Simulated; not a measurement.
# CaMn, r2SCAN: a self-consistent calculation at fixed positions

Program: an electronic-structure code (development build), plane waves with its own PAW datasets. The cell is a known structure type with other elements put in, then strained and with its atoms displaced. It was generated, and needn't be a real material.

## Input

Lengths are in Å, energies in eV and positions fractional. Keys for the starting density, mixing and convergence are left out.

```yaml
crystal:
  lattice:
    - [0.016926, 2.650692, 2.582078]
    - [2.640909, 0.01513, 2.583874]
    - [2.654003, 2.665582, 0.002037]
  atoms:
    - { symbol: Ca, position: [0.142545, 0.979817, 0.94572] }
    - { symbol: Mn, position: [0.58401, 0.504808, 0.429985] }
kpoints:
  mp_grid: { grid: [6, 6, 6], shift: [0.5, 0.5, 0.5] }
magnetization:
  spin_polarized: false
scf:
  occupations: { method: cold, width: 0.0121 }
  lower_state_search: "off"
hamiltonian:
  pseudopotentials: { kind: paw }
  xc: r2scan
basis:
  ecutwfc: 500
```

## Result

- Free energy: -5720.7183 eV per cell, -2860.3592 eV per atom (its zero depends on the PAW datasets)
- Energy extrapolated to zero smearing: -5720.7183 eV per cell
- Valence electrons: 25
- k-points at the start of the run: 108
- Spin: not polarised

Electrons near each atom are the smooth valence density's integral over a sphere (radii in Å: Ca 1.40, Mn 1.40). The spheres may overlap, only waves up to 11 Å⁻¹ are summed, and the values aren't ionic charges.

| Atom | Electrons |
|---|---|
| Ca 1 | 8.97 |
| Mn 2 | 14.41 |

Long-wave Fourier components of the smooth valence density, as its integral over the cell times exp(-iG·r), in electrons:

| h k l | d, Å | Re | Im |
|---|---|---|---|
| 1 1 1 | 3.042 | -5.24 | -1.12 |
| 0 0 1 | 3.039 | -4.13 | -2.56 |
| 0 1 0 | 3.019 | -4.82 | 1.03 |
| 1 0 0 | 3.016 | -5.47 | 0.85 |
| 1 0 1 | 2.650 | 13.8 | -3.47 |
| 0 1 1 | 2.639 | 13.3 | 6.07 |
| 1 1 0 | 2.582 | 11.5 | -8.36 |
| 1 1 2 | 1.881 | 10.0 | 1.97 |
| 1 -1 0 | 1.859 | 7.86 | -6.11 |
| 2 1 1 | 1.849 | 6.37 | -7.30 |
| 0 1 -1 | 1.849 | 9.33 | -3.83 |
| 1 2 1 | 1.847 | 9.92 | -1.97 |
| 1 0 -1 | 1.844 | 4.98 | -8.73 |
| 2 1 2 | 1.599 | -4.43 | -0.77 |

This state isn't known to be the ground state.
